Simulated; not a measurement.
# ErGd3As4Te4, a composed functional: a self-consistent calculation at fixed positions

Program: an electronic-structure code (development build), plane waves with its own PAW datasets. The cell is a crystal's, with a point defect. It was generated, and needn't be a real material.

## Input

Lengths are in Å, energies in eV and positions fractional. Keys for the starting density, mixing and convergence are left out.

```yaml
crystal:
  lattice:
    - [7.248886, 0.002989, -0.003354]
    - [0.001601, 3.891487, -0.004308]
    - [-0.0044, -0.01055, 9.515596]
  atoms:
    - { symbol: Er, position: [0.231802, 0.220711, 0.342531] }
    - { symbol: Gd, position: [0.263478, 0.749234, 0.836954] }
    - { symbol: Gd, position: [0.738085, 0.25927, 0.163372] }
    - { symbol: Gd, position: [0.769099, 0.752659, 0.660927] }
    - { symbol: As, position: [0.094441, 0.250102, 0.040086] }
    - { symbol: As, position: [0.400879, 0.762055, 0.544141] }
    - { symbol: As, position: [0.590694, 0.255475, 0.463433] }
    - { symbol: As, position: [0.901438, 0.753916, 0.957438] }
    - { symbol: Te, position: [0.090179, 0.243302, 0.638933] }
    - { symbol: Te, position: [0.407593, 0.76091, 0.153431] }
    - { symbol: Te, position: [0.58419, 0.265484, 0.843424] }
    - { symbol: Te, position: [0.921015, 0.755774, 0.349212] }
kpoints:
  mp_grid: { grid: [3, 5, 2], shift: [0.5, 0.5, 0.0] }
magnetization:
  spin_polarized: false
scf:
  occupations: { method: fermi_dirac, width: 0.0117 }
  lower_state_search: "off"
hamiltonian:
  pseudopotentials: { kind: paw }
  xc: { exchange: { slater: 0.37, pbe: 0.63 }, correlation: pbe }
basis:
  ecutwfc: 420
```

## Result

- Free energy: -86505.7632 eV per cell, -7208.8136 eV per atom (its zero depends on the PAW datasets)
- Energy extrapolated to zero smearing: -86505.7198 eV per cell
- Valence electrons: 200
- k-points at the start of the run: 16
- Spin: not polarised

Electrons near each atom are the smooth valence density's integral over a sphere (radii in Å: Er 1.40, Gd 1.40, As 1.40, Te 1.40). The spheres may overlap, only waves up to 11 Å⁻¹ are summed, and the values aren't ionic charges.

| Atom | Electrons |
|---|---|
| Er 1 | 20.20 |
| Gd 2 | 16.00 |
| Gd 3 | 15.99 |
| Gd 4 | 16.02 |
| As 5 | 14.14 |
| As 6 | 14.17 |
| As 7 | 14.15 |
| As 8 | 14.15 |
| Te 9 | 14.27 |
| Te 10 | 14.23 |
| Te 11 | 14.25 |
| Te 12 | 14.27 |

Long-wave Fourier components of the smooth valence density, as its integral over the cell times exp(-iG·r), in electrons:

| h k l | d, Å | Re | Im |
|---|---|---|---|
| 0 0 1 | 9.516 | -4.51 | -2.84 |
| 1 0 0 | 7.249 | 1.85 | -5.85 |
| 1 0 -1 | 5.769 | 15.5 | 5.71 |
| 1 0 1 | 5.764 | 7.50 | 1.58 |
| 0 0 2 | 4.758 | 1.63 | 2.70 |
| 1 0 -2 | 3.979 | -12.6 | -0.66 |
| 1 0 2 | 3.976 | 15.8 | 1.29 |
| 0 1 0 | 3.892 | 3.82 | -3.77 |
| 2 0 0 | 3.624 | -15.2 | -0.15 |
| 0 1 -1 | 3.605 | 17.6 | 6.13 |
| 0 1 1 | 3.599 | -23.6 | 0.47 |
| 1 1 0 | 3.430 | -2.27 | -4.48 |
| 1 -1 0 | 3.428 | 4.78 | -5.11 |
| 2 0 -1 | 3.388 | -9.90 | -0.80 |

This state isn't known to be the ground state.
